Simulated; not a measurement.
# Lu4Cd2As4, PBE: a self-consistent calculation at fixed positions

Program: an electronic-structure code (development build), plane waves with its own PAW datasets. The cell is a known structure type with other elements put in, then strained and with its atoms displaced. It was generated, and needn't be a real material.

## Input

Lengths are in Å, energies in eV and positions fractional. Keys for the starting density, mixing and convergence are left out.

```yaml
crystal:
  lattice:
    - [4.260992, 0.001734, -0.00035]
    - [2.127207, -7.994983, -0.003254]
    - [0.000591, -0.002741, -7.14135]
  atoms:
    - { symbol: Lu, position: [0.286248, 0.420326, 0.411074] }
    - { symbol: Lu, position: [0.681276, 0.606885, 0.853681] }
    - { symbol: Lu, position: [0.40165, 0.059252, 0.732424] }
    - { symbol: Lu, position: [0.543555, 0.910594, 0.209288] }
    - { symbol: Cd, position: [0.102248, 0.812679, 0.591885] }
    - { symbol: Cd, position: [0.844082, 0.22969, 0.082869] }
    - { symbol: As, position: [0.06938, 0.860724, 0.939182] }
    - { symbol: As, position: [0.918484, 0.1537, 0.418858] }
    - { symbol: As, position: [0.293641, 0.340973, 0.978958] }
    - { symbol: As, position: [0.712845, 0.649372, 0.493788] }
kpoints:
  mp_grid: { grid: [5, 3, 3], shift: [0.5, 0.0, 0.5] }
magnetization:
  spin_polarized: false
scf:
  occupations: { method: fermi_dirac }
  lower_state_search: "off"
hamiltonian:
  pseudopotentials: { kind: paw }
  xc: pbe
basis:
  ecutwfc: 420
```

## Result

- Free energy: -94867.5108 eV per cell, -9486.7511 eV per atom (its zero depends on the PAW datasets)
- Energy extrapolated to zero smearing: -94867.3815 eV per cell
- Valence electrons: 200
- k-points at the start of the run: 23
- Spin: not polarised

Electrons near each atom are the smooth valence density's integral over a sphere (radii in Å: Lu 1.40, Cd 1.40, As 1.40). The spheres may overlap, only waves up to 11 Å⁻¹ are summed, and the values aren't ionic charges.

| Atom | Electrons |
|---|---|
| Lu 1 | 22.77 |
| Lu 2 | 22.86 |
| Lu 3 | 22.85 |
| Lu 4 | 22.78 |
| Cd 5 | 19.04 |
| Cd 6 | 19.06 |
| As 7 | 14.23 |
| As 8 | 14.12 |
| As 9 | 14.28 |
| As 10 | 14.36 |

Long-wave Fourier components of the smooth valence density, as its integral over the cell times exp(-iG·r), in electrons:

| h k l | d, Å | Re | Im |
|---|---|---|---|
| 0 1 0 | 7.996 | 13.4 | 4.76 |
| 0 0 1 | 7.141 | -1.07 | 7.30 |
| 0 1 1 | 5.328 | -15.1 | -9.95 |
| 0 1 -1 | 5.324 | 28.2 | -10.6 |
| 1 0 0 | 4.118 | -11.4 | -2.88 |
| 1 1 0 | 4.117 | -14.7 | -10.1 |
| 0 2 0 | 3.998 | -3.05 | 9.01 |
| 0 0 2 | 3.571 | 18.0 | 16.2 |
| 1 0 -1 | 3.568 | -16.3 | 16.4 |
| 1 0 1 | 3.567 | 3.44 | 15.0 |
| 1 1 1 | 3.567 | 10.7 | -16.8 |
| 1 1 -1 | 3.566 | -10.1 | -10.7 |
| 0 2 1 | 3.490 | 24.3 | 15.0 |
| 0 2 -1 | 3.487 | -41.7 | 3.14 |

This state isn't known to be the ground state.
